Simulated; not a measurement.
# Bi2IO4LuP, r2SCAN: a self-consistent calculation at fixed positions

Program: an electronic-structure code (development build), plane waves with its own PAW datasets. The cell is a crystal's, with a point defect. It was generated, and needn't be a real material.

## Input

Lengths are in Å, energies in eV and positions fractional. Keys for the starting density, mixing and convergence are left out.

```yaml
crystal:
  lattice:
    - [3.948249, -0.014865, -0.007153]
    - [-0.014865, 3.986106, 0.002981]
    - [-0.017634, 0.007349, 9.624459]
  atoms:
    - { symbol: Bi, position: [0.521511, 0.495131, 0.733036] }
    - { symbol: Bi, position: [0.485191, 0.486146, 0.247397] }
    - { symbol: I, position: [0.009817, 0.014494, 0.501051] }
    - { symbol: O, position: [0.490003, 0.014497, 0.847022] }
    - { symbol: O, position: [0.977368, 0.494615, 0.861154] }
    - { symbol: O, position: [0.515279, 0.96929, 0.149968] }
    - { symbol: O, position: [0.014631, 0.513344, 0.146631] }
    - { symbol: Lu, position: [0.983461, 0.010634, 0.999059] }
    - { symbol: P, position: [0.545455, 0.351406, 0.483118] }
kpoints:
  mp_grid: { grid: [5, 5, 2], shift: [0.0, 0.5, 0.5] }
magnetization:
  spin_polarized: false
scf:
  occupations: { method: fermi_dirac }
  lower_state_search: "off"
hamiltonian:
  pseudopotentials: { kind: paw }
  xc: r2scan
basis:
  ecutwfc: 500
```

## Result

- Free energy: -50126.0375 eV per cell, -5569.5597 eV per atom (its zero depends on the PAW datasets)
- Energy extrapolated to zero smearing: -50126.0005 eV per cell
- Valence electrons: 101
- k-points at the start of the run: 25
- Spin: not polarised

Electrons near each atom are the smooth valence density's integral over a sphere (radii in Å: Bi 1.40, I 1.40, O 0.95, Lu 1.40, P 1.39). The spheres may overlap, only waves up to 11 Å⁻¹ are summed, and the values aren't ionic charges.

| Atom | Electrons |
|---|---|
| Bi 1 | 12.84 |
| Bi 2 | 13.04 |
| I 3 | 15.31 |
| O 4 | 5.68 |
| O 5 | 5.68 |
| O 6 | 5.72 |
| O 7 | 5.72 |
| Lu 8 | 22.72 |
| P 9 | 5.22 |

Long-wave Fourier components of the smooth valence density, as its integral over the cell times exp(-iG·r), in electrons:

| h k l | d, Å | Re | Im |
|---|---|---|---|
| 0 0 1 | 9.624 | 16.2 | -0.40 |
| 0 0 2 | 4.812 | 9.67 | -1.85 |
| 0 1 0 | 3.986 | 10.2 | -5.08 |
| 1 0 0 | 3.948 | 9.17 | 2.91 |
| 0 1 1 | 3.685 | 10.1 | 2.95 |
| 0 1 -1 | 3.681 | 8.41 | 1.70 |
| 1 0 -1 | 3.657 | 13.3 | 1.81 |
| 1 0 1 | 3.648 | 8.77 | 2.40 |
| 0 0 3 | 3.208 | -10.1 | 0.69 |
| 0 1 2 | 3.072 | 43.4 | -1.17 |
| 0 1 -2 | 3.067 | 39.3 | -4.57 |
| 1 0 -2 | 3.058 | 42.7 | -0.38 |
| 1 0 2 | 3.047 | 42.0 | 3.12 |
| 1 -1 0 | 2.816 | 23.8 | 0.56 |

This state isn't known to be the ground state.
